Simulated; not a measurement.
# Fe6Tl2Se6, r2SCAN: a self-consistent calculation at fixed positions

Program: an electronic-structure code (development build), plane waves with its own PAW datasets. The cell is a known structure type with other elements put in, at an estimated volume. It was generated, and needn't be a real material.

## Input

Lengths are in Å, energies in eV and positions fractional. Keys for the starting density, mixing and convergence are left out.

```yaml
crystal:
  lattice:
    - [8.858869, 0.0, 0.0]
    - [-4.429435, 7.672008, 0.0]
    - [0.0, 0.0, 4.001177]
  atoms:
    - { symbol: Fe, position: [0.1701, 0.1493, 0.25] }
    - { symbol: Fe, position: [0.0208, 0.1701, 0.75] }
    - { symbol: Fe, position: [0.8507, 0.0208, 0.25] }
    - { symbol: Fe, position: [0.8299, 0.8507, 0.75] }
    - { symbol: Fe, position: [0.9792, 0.8299, 0.25] }
    - { symbol: Fe, position: [0.1493, 0.9792, 0.75] }
    - { symbol: Tl, position: [0.6667, 0.3333, 0.25] }
    - { symbol: Tl, position: [0.3334, 0.6667, 0.75] }
    - { symbol: Se, position: [0.0462, 0.357, 0.25] }
    - { symbol: Se, position: [0.6892, 0.0462, 0.75] }
    - { symbol: Se, position: [0.643, 0.6892, 0.25] }
    - { symbol: Se, position: [0.9538, 0.643, 0.75] }
    - { symbol: Se, position: [0.3108, 0.9538, 0.25] }
    - { symbol: Se, position: [0.357, 0.3108, 0.75] }
kpoints:
  mp_grid: { grid: [3, 3, 5], shift: [0.0, 0.0, 0.0] }
magnetization:
  spin_polarized: false
scf:
  occupations: { method: cold, width: 0.0207 }
  lower_state_search: "off"
hamiltonian:
  pseudopotentials: { kind: paw }
  xc: r2scan
basis:
  ecutwfc: 500
```

## Result

- Free energy: -82699.2957 eV per cell, -5907.0925 eV per atom (its zero depends on the PAW datasets)
- Energy extrapolated to zero smearing: -82699.2948 eV per cell
- Valence electrons: 218
- k-points at the start of the run: 15
- Spin: not polarised

Electrons near each atom are the smooth valence density's integral over a sphere (radii in Å: Fe 1.40, Tl 1.40, Se 1.40). The spheres may overlap, only waves up to 11 Å⁻¹ are summed, and the values aren't ionic charges.

| Atom | Electrons |
|---|---|
| Fe 1 | 16.04 |
| Fe 2 | 16.04 |
| Fe 3 | 16.04 |
| Fe 4 | 16.04 |
| Fe 5 | 16.04 |
| Fe 6 | 16.04 |
| Tl 7 | 11.16 |
| Tl 8 | 11.16 |
| Se 9 | 15.02 |
| Se 10 | 15.02 |
| Se 11 | 15.02 |
| Se 12 | 15.02 |
| Se 13 | 15.02 |
| Se 14 | 15.02 |

Long-wave Fourier components of the smooth valence density, as its integral over the cell times exp(-iG·r), in electrons:

| h k l | d, Å | Re | Im |
|---|---|---|---|
| 0 1 0 | 7.672 | 49.6 | 0.00 |
| 1 -1 0 | 7.672 | 49.6 | 0.00 |
| 1 0 0 | 7.672 | 49.6 | 0.00 |
| 1 -2 0 | 4.429 | -0.97 | -0.01 |
| 1 1 0 | 4.429 | -0.97 | -0.01 |
| 2 -1 0 | 4.429 | -0.97 | -0.01 |
| 0 2 0 | 3.836 | -7.87 | 0.00 |
| 2 -2 0 | 3.836 | -7.86 | 0.01 |
| 2 0 0 | 3.836 | -7.86 | 0.01 |
| 0 1 1 | 3.548 | -5.17 | 0.00 |
| 0 1 -1 | 3.548 | 5.17 | 0.00 |
| 1 -1 1 | 3.548 | -5.17 | 0.00 |
| 1 -1 -1 | 3.548 | 5.17 | 0.00 |
| 1 0 1 | 3.548 | 5.17 | 0.00 |

This state isn't known to be the ground state.
